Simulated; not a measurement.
# Zn2In6O8, r2SCAN: a self-consistent calculation at fixed positions

Program: an electronic-structure code (development build), plane waves with its own PAW datasets. The cell is a known structure type with other elements put in, at an estimated volume. It was generated, and needn't be a real material.

## Input

Lengths are in Å, energies in eV and positions fractional. Keys for the starting density, mixing and convergence are left out.

```yaml
crystal:
  lattice:
    - [6.23815, 0.0, 0.0]
    - [0.0, 6.23815, 0.0]
    - [0.0, 0.0, 6.23815]
  atoms:
    - { symbol: Zn, position: [0.0, 0.0, 0.0] }
    - { symbol: Zn, position: [0.5, 0.5, 0.5] }
    - { symbol: In, position: [0.25, 0.0, 0.5] }
    - { symbol: In, position: [0.5, 0.75, 0.0] }
    - { symbol: In, position: [0.75, 0.0, 0.5] }
    - { symbol: In, position: [0.5, 0.25, 0.0] }
    - { symbol: In, position: [0.0, 0.5, 0.75] }
    - { symbol: In, position: [0.0, 0.5, 0.25] }
    - { symbol: O, position: [0.25, 0.25, 0.25] }
    - { symbol: O, position: [0.25, 0.75, 0.75] }
    - { symbol: O, position: [0.75, 0.75, 0.25] }
    - { symbol: O, position: [0.75, 0.25, 0.75] }
    - { symbol: O, position: [0.75, 0.75, 0.75] }
    - { symbol: O, position: [0.75, 0.25, 0.25] }
    - { symbol: O, position: [0.25, 0.25, 0.75] }
    - { symbol: O, position: [0.25, 0.75, 0.25] }
kpoints:
  mp_grid: { grid: [3, 3, 3], shift: [0.5, 0.5, 0.5] }
magnetization:
  spin_polarized: false
scf:
  occupations: { method: fermi_dirac }
  lower_state_search: "off"
hamiltonian:
  pseudopotentials: { kind: paw }
  xc: r2scan
basis:
  ecutwfc: 500
```

## Result

- Free energy: -44863.8558 eV per cell, -2803.9910 eV per atom (its zero depends on the PAW datasets)
- Energy extrapolated to zero smearing: -44863.7117 eV per cell
- Valence electrons: 150
- k-points at the start of the run: 4
- Spin: not polarised

Electrons near each atom are the smooth valence density's integral over a sphere (radii in Å: Zn 1.40, In 1.40, O 0.95). The spheres may overlap, only waves up to 11 Å⁻¹ are summed, and the values aren't ionic charges.

| Atom | Electrons |
|---|---|
| Zn 1 | 10.63 |
| Zn 2 | 10.63 |
| In 3 | 11.47 |
| In 4 | 11.47 |
| In 5 | 11.47 |
| In 6 | 11.47 |
| In 7 | 11.47 |
| In 8 | 11.47 |
| O 9 | 5.60 |
| O 10 | 5.60 |
| O 11 | 5.60 |
| O 12 | 5.60 |
| O 13 | 5.60 |
| O 14 | 5.60 |
| O 15 | 5.60 |
| O 16 | 5.60 |

Long-wave Fourier components of the smooth valence density, as its integral over the cell times exp(-iG·r), in electrons:

| h k l | d, Å | Re | Im |
|---|---|---|---|
| 0 1 1 | 4.411 | 0.27 | 0.00 |
| 0 1 -1 | 4.411 | 0.27 | 0.00 |
| 1 0 1 | 4.411 | 0.27 | 0.00 |
| 1 0 -1 | 4.411 | 0.27 | 0.00 |
| 1 1 0 | 4.411 | 0.27 | 0.00 |
| 1 -1 0 | 4.411 | 0.27 | 0.00 |
| 0 0 2 | 3.119 | -4.21 | 0.00 |
| 0 2 0 | 3.119 | -4.21 | 0.00 |
| 2 0 0 | 3.119 | -4.21 | 0.00 |
| 0 1 2 | 2.790 | 28.2 | 0.00 |
| 0 1 -2 | 2.790 | 28.2 | 0.00 |
| 0 2 1 | 2.790 | -28.2 | 0.00 |
| 0 2 -1 | 2.790 | -28.2 | 0.00 |
| 1 0 2 | 2.790 | -28.2 | 0.00 |

This state isn't known to be the ground state.
